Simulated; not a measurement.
# Bi4S4Br4, r2SCAN: a self-consistent calculation at fixed positions

Program: an electronic-structure code (development build), plane waves with its own PAW datasets. The cell is a known structure type with other elements put in, at an estimated volume, with no exact symmetry. It was generated, and needn't be a real material.

## Input

Lengths are in Å, energies in eV and positions fractional. Keys for the starting density, mixing and convergence are left out.

```yaml
crystal:
  lattice:
    - [8.21337434, -0.16475555, 0.1489284]
    - [-0.1992679, 9.24355043, -0.38657071]
    - [0.0744642, -0.15980944, 4.0471074]
  atoms:
    - { symbol: Bi, position: [0.141272, 0.118662, 0.260002] }
    - { symbol: Bi, position: [0.86307, 0.857957, 0.795342] }
    - { symbol: Bi, position: [0.637543, 0.356121, 0.236777] }
    - { symbol: Bi, position: [0.342864, 0.656467, 0.790788] }
    - { symbol: S, position: [0.822671, 0.024144, 0.197933] }
    - { symbol: S, position: [0.202778, 0.973475, 0.756757] }
    - { symbol: S, position: [0.307331, 0.46616, 0.251762] }
    - { symbol: S, position: [0.723985, 0.543216, 0.734597] }
    - { symbol: Br, position: [0.487598, 0.820559, 0.267815] }
    - { symbol: Br, position: [0.530886, 0.16636, 0.716533] }
    - { symbol: Br, position: [0.985442, 0.687236, 0.237234] }
    - { symbol: Br, position: [0.009264, 0.304545, 0.755063] }
kpoints:
  mp_grid: { grid: [3, 2, 5], shift: [0.5, 0.0, 0.0] }
magnetization:
  spin_polarized: false
scf:
  occupations: { method: fermi_dirac }
  lower_state_search: "off"
hamiltonian:
  pseudopotentials: { kind: paw }
  xc: r2scan
basis:
  ecutwfc: 500
```

## Result

- Free energy: -64441.3731 eV per cell, -5370.1144 eV per atom (its zero depends on the PAW datasets)
- Energy extrapolated to zero smearing: -64441.3724 eV per cell
- Valence electrons: 112
- k-points at the start of the run: 16
- Spin: not polarised

Electrons near each atom are the smooth valence density's integral over a sphere (radii in Å: Bi 1.40, S 1.32, Br 1.40). The spheres may overlap, only waves up to 11 Å⁻¹ are summed, and the values aren't ionic charges.

| Atom | Electrons |
|---|---|
| Bi 1 | 12.77 |
| Bi 2 | 12.92 |
| Bi 3 | 12.60 |
| Bi 4 | 12.62 |
| S 5 | 5.60 |
| S 6 | 5.47 |
| S 7 | 5.25 |
| S 8 | 5.24 |
| Br 9 | 6.17 |
| Br 10 | 6.16 |
| Br 11 | 6.16 |
| Br 12 | 6.14 |

Long-wave Fourier components of the smooth valence density, as its integral over the cell times exp(-iG·r), in electrons:

| h k l | d, Å | Re | Im |
|---|---|---|---|
| 0 1 0 | 9.216 | 4.05 | 2.48 |
| 1 0 0 | 8.204 | 2.44 | -0.31 |
| 1 -1 0 | 6.252 | 14.6 | -2.73 |
| 1 1 0 | 6.011 | 18.1 | -0.23 |
| 0 2 0 | 4.608 | -5.12 | -0.81 |
| 2 0 0 | 4.102 | -4.33 | 0.93 |
| 1 -2 0 | 4.087 | 25.4 | 0.15 |
| 0 0 1 | 4.035 | 5.65 | -0.44 |
| 1 2 0 | 3.952 | -20.8 | -2.62 |
| 0 1 -1 | 3.810 | 17.4 | 3.91 |
| 2 -1 0 | 3.804 | 32.4 | 1.12 |
| 2 1 0 | 3.694 | -27.3 | -2.90 |
| 1 0 1 | 3.671 | 1.55 | 2.96 |
| 0 1 1 | 3.592 | -16.3 | 4.14 |

This state isn't known to be the ground state.
